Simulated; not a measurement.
# CdN3O6Rb, r2SCAN: a self-consistent calculation at fixed positions

Program: an electronic-structure code (development build), plane waves with its own PAW datasets. The cell is a slab in vacuum. It was generated, and needn't be a real material.

## Input

Lengths are in Å, energies in eV and positions fractional. Keys for the starting density, mixing and convergence are left out.

```yaml
crystal:
  lattice:
    - [5.318689, 0.0, 0.0]
    - [-0.006774, 5.383471, 0.0]
    - [0.0, 0.0, 21.23197984]
  atoms:
    - { symbol: Cd, position: [0.034709, 0.024879, 0.46258534] }
    - { symbol: "N", position: [0.084746, 0.069641, 0.59966051] }
    - { symbol: "N", position: [0.031825, 0.457389, 0.44305029] }
    - { symbol: "N", position: [0.464091, 0.095114, 0.4519227] }
    - { symbol: O, position: [0.07515, 0.863187, 0.56684963] }
    - { symbol: O, position: [0.851531, 0.594295, 0.44700703] }
    - { symbol: O, position: [0.596321, 0.085091, 0.50349637] }
    - { symbol: O, position: [0.069553, 0.264589, 0.57202888] }
    - { symbol: O, position: [0.236055, 0.592339, 0.44484767] }
    - { symbol: O, position: [0.576301, 0.077083, 0.40033949] }
    - { symbol: Rb, position: [0.546816, 0.584273, 0.58233491] }
kpoints:
  mp_grid: { grid: [4, 4, 1], shift: [0.0, 0.5, 0.0] }
magnetization:
  spin_polarized: false
scf:
  occupations: { method: fermi_dirac }
  lower_state_search: "off"
hamiltonian:
  pseudopotentials: { kind: paw }
  xc: r2scan
efield:
  axis: 3
  dipole_correction: true
basis:
  ecutwfc: 500
```

## Result

- Free energy: -16102.7328 eV per cell, -1463.8848 eV per atom (its zero depends on the PAW datasets)
- Energy extrapolated to zero smearing: -16102.7328 eV per cell
- Valence electrons: 80
- k-points at the start of the run: 8
- Spin: not polarised

Electrons near each atom are the smooth valence density's integral over a sphere (radii in Å: Cd 1.40, N 1.02, O 0.95, Rb 1.40). The spheres may overlap, only waves up to 11 Å⁻¹ are summed, and the values aren't ionic charges.

| Atom | Electrons |
|---|---|
| Cd 1 | 18.51 |
| N 2 | 5.99 |
| N 3 | 5.99 |
| N 4 | 5.86 |
| O 5 | 5.87 |
| O 6 | 6.04 |
| O 7 | 5.88 |
| O 8 | 6.05 |
| O 9 | 5.85 |
| O 10 | 5.90 |
| Rb 11 | 7.43 |

Long-wave Fourier components of the smooth valence density, as its integral over the cell times exp(-iG·r), in electrons:

| h k l | d, Å | Re | Im |
|---|---|---|---|
| 0 0 1 | 21.232 | -73.1 | -2.95 |
| 0 0 2 | 10.616 | 54.8 | 6.64 |
| 0 0 3 | 7.077 | -30.6 | -11.3 |
| 0 1 0 | 5.383 | 18.0 | -5.20 |
| 1 0 0 | 5.319 | 18.3 | -6.10 |
| 0 0 4 | 5.308 | 7.08 | 16.3 |
| 0 1 1 | 5.218 | -17.9 | 2.19 |
| 0 1 -1 | 5.218 | -15.8 | 7.17 |
| 1 0 1 | 5.159 | -15.6 | 6.40 |
| 1 0 -1 | 5.159 | -19.5 | 4.83 |
| 0 1 2 | 4.801 | 15.6 | 0.95 |
| 0 1 -2 | 4.801 | 12.3 | -7.72 |
| 1 0 2 | 4.755 | 12.5 | -4.33 |
| 1 0 -2 | 4.755 | 18.2 | -4.14 |

This state isn't known to be the ground state.
